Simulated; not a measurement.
# IrO2Ca2Cl2, PBE: a self-consistent calculation at fixed positions

Program: an electronic-structure code (development build), plane waves with its own PAW datasets. The cell is a known structure type with other elements put in, then strained and with its atoms displaced. It was generated, and needn't be a real material.

## Input

Lengths are in Å, energies in eV and positions fractional. Keys for the starting density, mixing and convergence are left out.

```yaml
crystal:
  lattice:
    - [0.081727, 3.682445, 0.007158]
    - [3.747898, 0.081727, 0.036546]
    - [1.833403, 1.86614, -8.661021]
  atoms:
    - { symbol: Ir, position: [0.014762, 0.026419, 0.012636] }
    - { symbol: O, position: [0.478421, 0.027875, 0.9753] }
    - { symbol: O, position: [0.026332, 0.490878, 0.005867] }
    - { symbol: Ca, position: [0.39905, 0.440016, 0.177381] }
    - { symbol: Ca, position: [0.565029, 0.588249, 0.834038] }
    - { symbol: Cl, position: [0.157025, 0.17068, 0.666873] }
    - { symbol: Cl, position: [0.837263, 0.79751, 0.343902] }
kpoints:
  mp_grid: { grid: [5, 5, 2], shift: [0.0, 0.0, 0.0] }
magnetization:
  spin_polarized: false
scf:
  occupations: { method: fermi_dirac, width: 0.1116 }
  lower_state_search: "off"
hamiltonian:
  pseudopotentials: { kind: paw }
  xc: pbe
basis:
  ecutwfc: 420
```

## Result

- Free energy: -18866.2407 eV per cell, -2695.1772 eV per atom (its zero depends on the PAW datasets)
- Energy extrapolated to zero smearing: -18866.1645 eV per cell
- Valence electrons: 63
- k-points at the start of the run: 26
- Spin: not polarised

Electrons near each atom are the smooth valence density's integral over a sphere (radii in Å: Ir 1.40, O 0.95, Ca 1.40, Cl 1.28). The spheres may overlap, only waves up to 11 Å⁻¹ are summed, and the values aren't ionic charges.

| Atom | Electrons |
|---|---|
| Ir 1 | 17.67 |
| O 2 | 6.10 |
| O 3 | 6.03 |
| Ca 4 | 8.63 |
| Ca 5 | 8.72 |
| Cl 6 | 6.22 |
| Cl 7 | 6.22 |

Long-wave Fourier components of the smooth valence density, as its integral over the cell times exp(-iG·r), in electrons:

| h k l | d, Å | Re | Im |
|---|---|---|---|
| 0 0 1 | 8.682 | 28.9 | -0.63 |
| 0 0 2 | 4.341 | 10.5 | 0.01 |
| 0 1 0 | 3.675 | 3.43 | -1.70 |
| 0 1 1 | 3.646 | 6.03 | -1.36 |
| 1 0 0 | 3.602 | 5.18 | -3.71 |
| 1 0 1 | 3.598 | 4.45 | -5.30 |
| 0 1 -1 | 3.172 | 2.30 | -3.82 |
| 0 1 2 | 3.117 | 3.54 | -3.09 |
| 1 0 -1 | 3.110 | 3.05 | -0.91 |
| 1 0 2 | 3.101 | 3.49 | -5.25 |
| 0 0 3 | 2.894 | 12.9 | -0.27 |
| 1 1 1 | 2.684 | 16.3 | -2.46 |
| 1 1 0 | 2.576 | 2.68 | -1.79 |
| 0 1 -2 | 2.571 | 19.9 | -1.98 |

This state isn't known to be the ground state.
